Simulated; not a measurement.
# K2Ag2Bi2, r2SCAN: a self-consistent calculation at fixed positions

Program: an electronic-structure code (development build), plane waves with its own PAW datasets. The cell is a known structure type with other elements put in, then strained and with its atoms displaced. It was generated, and needn't be a real material.

## Input

Lengths are in Å, energies in eV and positions fractional. Keys for the starting density, mixing and convergence are left out.

```yaml
crystal:
  lattice:
    - [4.981961, 0.013272, -0.027375]
    - [-2.479487, 4.363536, 0.020891]
    - [-0.050543, 0.015358, 9.109195]
  atoms:
    - { symbol: K, position: [0.909094, 0.923139, 0.997502] }
    - { symbol: K, position: [0.002422, 0.028727, 0.507893] }
    - { symbol: Ag, position: [0.309931, 0.663904, 0.301547] }
    - { symbol: Ag, position: [0.644331, 0.374897, 0.74709] }
    - { symbol: Bi, position: [0.25745, 0.698145, 0.708162] }
    - { symbol: Bi, position: [0.647286, 0.30862, 0.248957] }
kpoints:
  mp_grid: { grid: [4, 4, 2], shift: [0.5, 0.5, 0.0] }
magnetization:
  spin_polarized: false
scf:
  occupations: { method: cold, width: 0.1468 }
  lower_state_search: "off"
hamiltonian:
  pseudopotentials: { kind: paw }
  xc: r2scan
basis:
  ecutwfc: 500
```

## Result

- Free energy: -43115.3297 eV per cell, -7185.8883 eV per atom (its zero depends on the PAW datasets)
- Energy extrapolated to zero smearing: -43115.3298 eV per cell
- Valence electrons: 86
- k-points at the start of the run: 16
- Spin: not polarised

Electrons near each atom are the smooth valence density's integral over a sphere (radii in Å: K 1.40, Ag 1.40, Bi 1.40). The spheres may overlap, only waves up to 11 Å⁻¹ are summed, and the values aren't ionic charges.

| Atom | Electrons |
|---|---|
| K 1 | 7.83 |
| K 2 | 7.89 |
| Ag 3 | 17.98 |
| Ag 4 | 18.02 |
| Bi 5 | 12.89 |
| Bi 6 | 12.85 |

Long-wave Fourier components of the smooth valence density, as its integral over the cell times exp(-iG·r), in electrons:

| h k l | d, Å | Re | Im |
|---|---|---|---|
| 0 0 1 | 9.109 | -9.62 | 0.98 |
| 0 0 2 | 4.554 | -35.7 | 2.77 |
| 0 1 0 | 4.370 | -14.1 | 4.36 |
| 1 0 0 | 4.338 | -10.2 | -0.95 |
| 1 -1 0 | 4.318 | -14.1 | -6.63 |
| 0 1 1 | 3.945 | 6.70 | -4.81 |
| 0 1 -1 | 3.935 | -1.06 | -0.11 |
| 1 0 -1 | 3.929 | 8.01 | 8.21 |
| 1 -1 -1 | 3.919 | -8.34 | -8.34 |
| 1 0 1 | 3.905 | -6.00 | 12.2 |
| 1 -1 1 | 3.885 | 19.0 | -1.53 |
| 0 1 2 | 3.159 | 26.3 | 0.04 |
| 1 0 -2 | 3.154 | 23.3 | 5.41 |
| 1 -1 -2 | 3.151 | 34.6 | 11.6 |

This state isn't known to be the ground state.
